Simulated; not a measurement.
# NiSbSm, a composed functional: a self-consistent calculation at fixed positions

Program: an electronic-structure code (development build), plane waves with its own PAW datasets. The cell is a known structure type with other elements put in, at an estimated volume. It was generated, and needn't be a real material.

## Input

Lengths are in Å, energies in eV and positions fractional. Keys for the starting density, mixing and convergence are left out.

```yaml
crystal:
  lattice:
    - [0.0, 3.187128, 3.187128]
    - [3.187128, 0.0, 3.187128]
    - [3.187128, 3.187128, 0.0]
  atoms:
    - { symbol: Ni, position: [0.25, 0.25, 0.25], spin: 2.0 }
    - { symbol: Sb, position: [0.0, 0.0, 0.0] }
    - { symbol: Sm, position: [0.5, 0.5, 0.5], spin: -5.0 }
kpoints:
  mp_grid: { grid: [5, 5, 5], shift: [0, 0, 0] }
magnetization:
  spin_polarized: true
scf:
  occupations: { method: cold, width: 0.0153 }
hamiltonian:
  pseudopotentials: { kind: paw }
  xc: { preset: r2scan0, exx: 0.312 }
basis:
  ecutwfc: 500
```

## Result

- Free energy: -20598.8651 eV per cell, -6866.2884 eV per atom (its zero depends on the PAW datasets)
- Energy extrapolated to zero smearing: -20598.8651 eV per cell
- Valence electrons: 49
- k-points at the start of the run: 10
- Spin: collinear
- Total spin moment of the cell: about -5.0 μB

Electrons near each atom are the smooth valence density's integral over a sphere (radii in Å: Ni 1.38, Sb 1.40, Sm 1.40). The spheres may overlap, only waves up to 11 Å⁻¹ are summed, and the values aren't ionic charges. The spin moments are the program's own, from other spheres that don't overlap.

| Atom | Electrons | Spin moment, μB |
|---|---|---|
| Ni 1 | 17.87 | 0.24 |
| Sb 2 | 13.29 | 0.07 |
| Sm 3 | 13.66 | -5.09 |

Long-wave Fourier components of the smooth valence density, as the integral over the cell of the density times exp(-iG·r), in electrons:

| h k l | d, Å | Re | Im |
|---|---|---|---|
| 0 0 1 | 3.680 | 0.18 | -15.0 |
| 0 1 0 | 3.680 | 0.17 | -15.0 |
| 1 0 0 | 3.680 | 0.18 | -15.0 |
| 1 1 1 | 3.680 | 0.17 | 15.0 |
| 0 1 1 | 3.187 | 4.27 | 0.00 |
| 1 0 1 | 3.187 | 4.27 | 0.00 |
| 1 1 0 | 3.187 | 4.27 | 0.00 |
| 0 1 -1 | 2.254 | 24.3 | 0.00 |
| 1 0 -1 | 2.254 | 24.3 | 0.00 |
| 1 1 2 | 2.254 | 24.3 | 0.00 |
| 1 2 1 | 2.254 | 24.3 | 0.00 |
| 1 -1 0 | 2.254 | 24.3 | 0.00 |
| 2 1 1 | 2.254 | 24.3 | 0.00 |
| 0 1 2 | 1.922 | 0.87 | 10.1 |

This state isn't known to be the ground state. A hybrid can settle in a wrong state on a partly filled d or f shell, so these values are doubtful.
